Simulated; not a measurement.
# Pt4Cd4Sr4, PBE: a self-consistent calculation at fixed positions

Program: an electronic-structure code (development build), plane waves with its own PAW datasets. The cell is strained, with displaced atoms. It was generated, and needn't be a real material.

## Input

Lengths are in Å, energies in eV and positions fractional. Keys for the starting density, mixing and convergence are left out.

```yaml
crystal:
  lattice:
    - [7.372262, 0.011607, -0.021867]
    - [0.006861, 4.441552, -0.007037]
    - [-0.024937, -0.013577, 8.512181]
  atoms:
    - { symbol: Pt, position: [0.275765, 0.245155, 0.375499] }
    - { symbol: Pt, position: [0.214836, 0.759976, 0.873358] }
    - { symbol: Pt, position: [0.771609, 0.227253, 0.125819] }
    - { symbol: Pt, position: [0.733141, 0.768972, 0.618459] }
    - { symbol: Cd, position: [0.149486, 0.274884, 0.066193] }
    - { symbol: Cd, position: [0.365587, 0.757275, 0.557935] }
    - { symbol: Cd, position: [0.651101, 0.243509, 0.438561] }
    - { symbol: Cd, position: [0.846923, 0.756125, 0.945184] }
    - { symbol: Sr, position: [0.036812, 0.240848, 0.66233] }
    - { symbol: Sr, position: [0.466403, 0.735246, 0.185695] }
    - { symbol: Sr, position: [0.538001, 0.248486, 0.808513] }
    - { symbol: Sr, position: [0.979092, 0.745509, 0.3194] }
kpoints:
  mp_grid: { grid: [3, 4, 2], shift: [0.0, 0.5, 0.0] }
magnetization:
  spin_polarized: false
scf:
  occupations: { method: fermi_dirac }
  lower_state_search: "off"
hamiltonian:
  pseudopotentials: { kind: paw }
  xc: pbe
basis:
  ecutwfc: 420
```

## Result

- Free energy: -97294.3063 eV per cell, -8107.8589 eV per atom (its zero depends on the PAW datasets)
- Energy extrapolated to zero smearing: -97294.2296 eV per cell
- Valence electrons: 192
- k-points at the start of the run: 12
- Spin: not polarised

Electrons near each atom are the smooth valence density's integral over a sphere (radii in Å: Pt 1.40, Cd 1.40, Sr 1.40). The spheres may overlap, only waves up to 11 Å⁻¹ are summed, and the values aren't ionic charges.

| Atom | Electrons |
|---|---|
| Pt 1 | 17.03 |
| Pt 2 | 16.95 |
| Pt 3 | 17.00 |
| Pt 4 | 17.02 |
| Cd 5 | 18.85 |
| Cd 6 | 18.88 |
| Cd 7 | 18.90 |
| Cd 8 | 18.87 |
| Sr 9 | 8.12 |
| Sr 10 | 8.12 |
| Sr 11 | 8.10 |
| Sr 12 | 8.12 |

Long-wave Fourier components of the smooth valence density, as its integral over the cell times exp(-iG·r), in electrons:

| h k l | d, Å | Re | Im |
|---|---|---|---|
| 0 0 1 | 8.512 | -2.50 | -2.40 |
| 1 0 0 | 7.372 | 0.03 | 1.22 |
| 1 0 -1 | 5.589 | 34.3 | -0.03 |
| 1 0 1 | 5.556 | 32.7 | -0.21 |
| 0 1 0 | 4.441 | 4.22 | 0.19 |
| 0 0 2 | 4.256 | 31.4 | -2.27 |
| 0 1 -1 | 3.943 | 35.8 | -1.26 |
| 0 1 1 | 3.933 | -41.3 | 3.28 |
| 1 1 0 | 3.810 | -1.70 | 5.17 |
| 1 -1 0 | 3.799 | -0.43 | 4.17 |
| 1 0 -2 | 3.695 | -13.6 | 3.27 |
| 2 0 0 | 3.686 | -44.4 | -1.55 |
| 1 0 2 | 3.676 | 14.5 | 2.26 |
| 1 1 -1 | 3.485 | -7.55 | 3.41 |

This state isn't known to be the ground state.
